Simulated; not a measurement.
# TlHgN3O6, a composed functional: a self-consistent calculation at fixed positions

Program: an electronic-structure code (development build), plane waves with its own PAW datasets. The cell is disordered. It was generated, and needn't be a real material.

## Input

Lengths are in Å, energies in eV and positions fractional. Keys for the starting density, mixing and convergence are left out.

```yaml
crystal:
  lattice:
    - [5.00232, -0.030484, -0.624593]
    - [0.689068, 6.119224, 0.110729]
    - [-0.292984, -0.06416, 5.280385]
  atoms:
    - { symbol: Tl, position: [0.853686, 0.788698, 0.36239] }
    - { symbol: Hg, position: [0.438897, 0.593726, 0.695171] }
    - { symbol: "N", position: [0.401333, 0.942639, 0.998517] }
    - { symbol: "N", position: [0.384141, 0.298245, 0.050696] }
    - { symbol: "N", position: [0.196758, 0.283016, 0.399021] }
    - { symbol: O, position: [0.97559, 0.552433, 0.866001] }
    - { symbol: O, position: [0.794982, 0.323003, 0.503734] }
    - { symbol: O, position: [0.964415, 0.974737, 0.845922] }
    - { symbol: O, position: [0.480716, 0.024231, 0.614957] }
    - { symbol: O, position: [0.824247, 0.196121, 0.125937] }
    - { symbol: O, position: [0.311836, 0.637879, 0.166471] }
kpoints:
  mp_grid: { grid: [4, 3, 4], shift: [0.5, 0.0, 0.0] }
magnetization:
  spin_polarized: false
scf:
  occupations: { method: fermi_dirac }
  lower_state_search: "off"
hamiltonian:
  pseudopotentials: { kind: paw }
  xc: { exchange: { slater: 0.65, rpw86: 0.35 }, correlation: pbe }
basis:
  ecutwfc: 420
```

## Result

- Free energy: -29231.9280 eV per cell, -2657.4480 eV per atom (its zero depends on the PAW datasets)
- Energy extrapolated to zero smearing: -29231.7577 eV per cell
- Valence electrons: 84
- k-points at the start of the run: 24
- Spin: not polarised

Electrons near each atom are the smooth valence density's integral over a sphere (radii in Å: Tl 1.40, Hg 1.40, N 1.02, O 0.95). The spheres may overlap, only waves up to 11 Å⁻¹ are summed, and the values aren't ionic charges.

| Atom | Electrons |
|---|---|
| Tl 1 | 10.99 |
| Hg 2 | 18.23 |
| N 3 | 4.03 |
| N 4 | 4.00 |
| N 5 | 3.98 |
| O 6 | 5.14 |
| O 7 | 5.12 |
| O 8 | 5.10 |
| O 9 | 5.13 |
| O 10 | 5.09 |
| O 11 | 5.19 |

Long-wave Fourier components of the smooth valence density, as its integral over the cell times exp(-iG·r), in electrons:

| h k l | d, Å | Re | Im |
|---|---|---|---|
| 0 1 0 | 6.125 | -8.55 | 9.01 |
| 0 0 1 | 5.203 | -3.69 | 7.95 |
| 1 0 0 | 4.933 | -7.29 | -1.11 |
| 1 1 0 | 4.054 | 9.82 | 4.06 |
| 0 1 1 | 4.002 | -2.30 | -9.40 |
| 1 0 -1 | 3.951 | -2.11 | 5.69 |
| 0 1 -1 | 3.930 | 9.45 | 4.80 |
| 1 -1 0 | 3.660 | 3.92 | 11.3 |
| 1 1 -1 | 3.431 | -3.83 | -6.56 |
| 1 0 1 | 3.296 | 8.30 | -16.7 |
| 1 -1 -1 | 3.220 | -1.16 | -1.87 |
| 0 2 0 | 3.063 | 0.54 | -9.42 |
| 1 1 1 | 3.007 | 8.66 | 10.0 |
| 1 -1 1 | 2.809 | -8.09 | 0.30 |

This state isn't known to be the ground state.
